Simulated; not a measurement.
# HgLu3, PBE: a self-consistent calculation at fixed positions

Program: an electronic-structure code (development build), plane waves with its own PAW datasets. The cell is a known structure type with other elements put in, then strained and with its atoms displaced. It was generated, and needn't be a real material.

## Input

Lengths are in Å, energies in eV and positions fractional. Keys for the starting density, mixing and convergence are left out.

```yaml
crystal:
  lattice:
    - [4.644006, 0.036453, -0.028718]
    - [0.036453, 4.667095, 0.00226]
    - [-0.028718, 0.00226, 4.599369]
  atoms:
    - { symbol: Hg, position: [0.004484, 0.000502, 0.00069] }
    - { symbol: Lu, position: [0.980684, 0.471739, 0.489291] }
    - { symbol: Lu, position: [0.471665, 0.004164, 0.484279] }
    - { symbol: Lu, position: [0.499088, 0.439009, 0.985317] }
kpoints:
  mp_grid: { grid: [4, 4, 4], shift: [0.5, 0.0, 0.5] }
magnetization:
  spin_polarized: false
scf:
  occupations: { method: fermi_dirac, width: 0.0114 }
  lower_state_search: "off"
hamiltonian:
  pseudopotentials: { kind: paw }
  xc: pbe
basis:
  ecutwfc: 420
```

## Result

- Free energy: -58010.9180 eV per cell, -14502.7295 eV per atom (its zero depends on the PAW datasets)
- Energy extrapolated to zero smearing: -58010.9157 eV per cell
- Valence electrons: 95
- k-points at the start of the run: 32
- Spin: not polarised

Electrons near each atom are the smooth valence density's integral over a sphere (radii in Å: Hg 1.40, Lu 1.40). The spheres may overlap, only waves up to 11 Å⁻¹ are summed, and the values aren't ionic charges.

| Atom | Electrons |
|---|---|
| Hg 1 | 18.71 |
| Lu 2 | 22.91 |
| Lu 3 | 22.94 |
| Lu 4 | 22.95 |

Long-wave Fourier components of the smooth valence density, as its integral over the cell times exp(-iG·r), in electrons:

| h k l | d, Å | Re | Im |
|---|---|---|---|
| 0 1 0 | 4.667 | -2.74 | -12.1 |
| 1 0 0 | 4.643 | -4.43 | -1.74 |
| 0 0 1 | 4.599 | -4.53 | -1.60 |
| 1 1 0 | 3.318 | -4.89 | -1.60 |
| 1 0 -1 | 3.288 | -4.51 | 1.68 |
| 0 1 1 | 3.277 | -3.04 | -5.24 |
| 0 1 -1 | 3.274 | -3.76 | -0.89 |
| 1 -1 0 | 3.266 | -5.40 | -9.59 |
| 1 0 1 | 3.247 | -4.84 | -0.66 |
| 1 1 -1 | 2.701 | 58.2 | 8.92 |
| 1 1 1 | 2.680 | 55.7 | 16.6 |
| 1 -1 -1 | 2.675 | 57.0 | -7.72 |
| 1 -1 1 | 2.651 | 57.2 | 0.13 |
| 0 2 0 | 2.333 | 47.9 | 14.3 |

This state isn't known to be the ground state.
